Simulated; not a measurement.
# Bi2O9CuNb2, r2SCAN: a self-consistent calculation at fixed positions

Program: an electronic-structure code (development build), plane waves with its own PAW datasets. The cell is a known structure type with other elements put in, then strained and with its atoms displaced. It was generated, and needn't be a real material.

## Input

Lengths are in Å, energies in eV and positions fractional. Keys for the starting density, mixing and convergence are left out.

```yaml
crystal:
  lattice:
    - [-2.750285, 2.660398, 0.107873]
    - [2.424046, 0.174865, 12.424229]
    - [2.732376, 2.642524, -0.028635]
  atoms:
    - { symbol: Bi, position: [0.197769, 0.405584, 0.809572] }
    - { symbol: Bi, position: [0.797207, 0.598303, 0.202939] }
    - { symbol: O, position: [0.245168, 0.502841, 0.244846] }
    - { symbol: O, position: [0.500051, 0.000589, 0.508524] }
    - { symbol: Cu, position: [0.992896, 0.99944, 0.991937] }
    - { symbol: O, position: [0.090047, 0.177104, 0.421828] }
    - { symbol: O, position: [0.405462, 0.823191, 0.104704] }
    - { symbol: Nb, position: [0.411972, 0.827907, 0.594287] }
    - { symbol: Nb, position: [0.598469, 0.173255, 0.407459] }
    - { symbol: O, position: [0.319192, 0.647842, 0.677853] }
    - { symbol: O, position: [0.669837, 0.352783, 0.312532] }
    - { symbol: O, position: [0.912574, 0.818623, 0.583288] }
    - { symbol: O, position: [0.584666, 0.178475, 0.910389] }
    - { symbol: O, position: [0.75353, 0.500262, 0.740081] }
kpoints:
  mp_grid: { grid: [5, 2, 5], shift: [0.0, 0.0, 0.0] }
magnetization:
  spin_polarized: false
scf:
  occupations: { method: cold, width: 0.0181 }
  lower_state_search: "off"
hamiltonian:
  pseudopotentials: { kind: paw }
  xc: r2scan
basis:
  ecutwfc: 500
```

## Result

- Free energy: -45697.5881 eV per cell, -3264.1134 eV per atom (its zero depends on the PAW datasets)
- Energy extrapolated to zero smearing: -45697.5879 eV per cell
- Valence electrons: 129
- k-points at the start of the run: 26
- Spin: not polarised

Electrons near each atom are the smooth valence density's integral over a sphere (radii in Å: Bi 1.40, O 0.95, Cu 1.40, Nb 1.40). The spheres may overlap, only waves up to 11 Å⁻¹ are summed, and the values aren't ionic charges.

| Atom | Electrons |
|---|---|
| Bi 1 | 12.66 |
| Bi 2 | 12.64 |
| O 3 | 5.76 |
| O 4 | 5.63 |
| Cu 5 | 17.80 |
| O 6 | 5.84 |
| O 7 | 5.85 |
| Nb 8 | 12.05 |
| Nb 9 | 12.06 |
| O 10 | 5.54 |
| O 11 | 5.54 |
| O 12 | 5.83 |
| O 13 | 5.85 |
| O 14 | 5.75 |

Long-wave Fourier components of the smooth valence density, as its integral over the cell times exp(-iG·r), in electrons:

| h k l | d, Å | Re | Im |
|---|---|---|---|
| 0 1 0 | 12.477 | 3.91 | 0.46 |
| 0 2 0 | 6.238 | 13.9 | -0.38 |
| 0 3 0 | 4.159 | -11.7 | 0.11 |
| 1 0 0 | 3.808 | -1.16 | 0.76 |
| 0 0 1 | 3.763 | -1.28 | 0.51 |
| 0 1 1 | 3.748 | -2.33 | 0.43 |
| 1 -1 0 | 3.744 | -2.74 | 0.54 |
| 1 1 0 | 3.548 | 7.11 | 1.00 |
| 0 1 -1 | 3.474 | 6.23 | -1.71 |
| 0 2 1 | 3.438 | 7.53 | 2.33 |
| 1 -2 0 | 3.400 | 6.50 | 0.45 |
| 0 4 0 | 3.119 | -0.66 | 0.47 |
| 1 2 0 | 3.119 | 32.3 | -0.04 |
| 0 2 -1 | 3.043 | 31.1 | -0.40 |

This state isn't known to be the ground state.
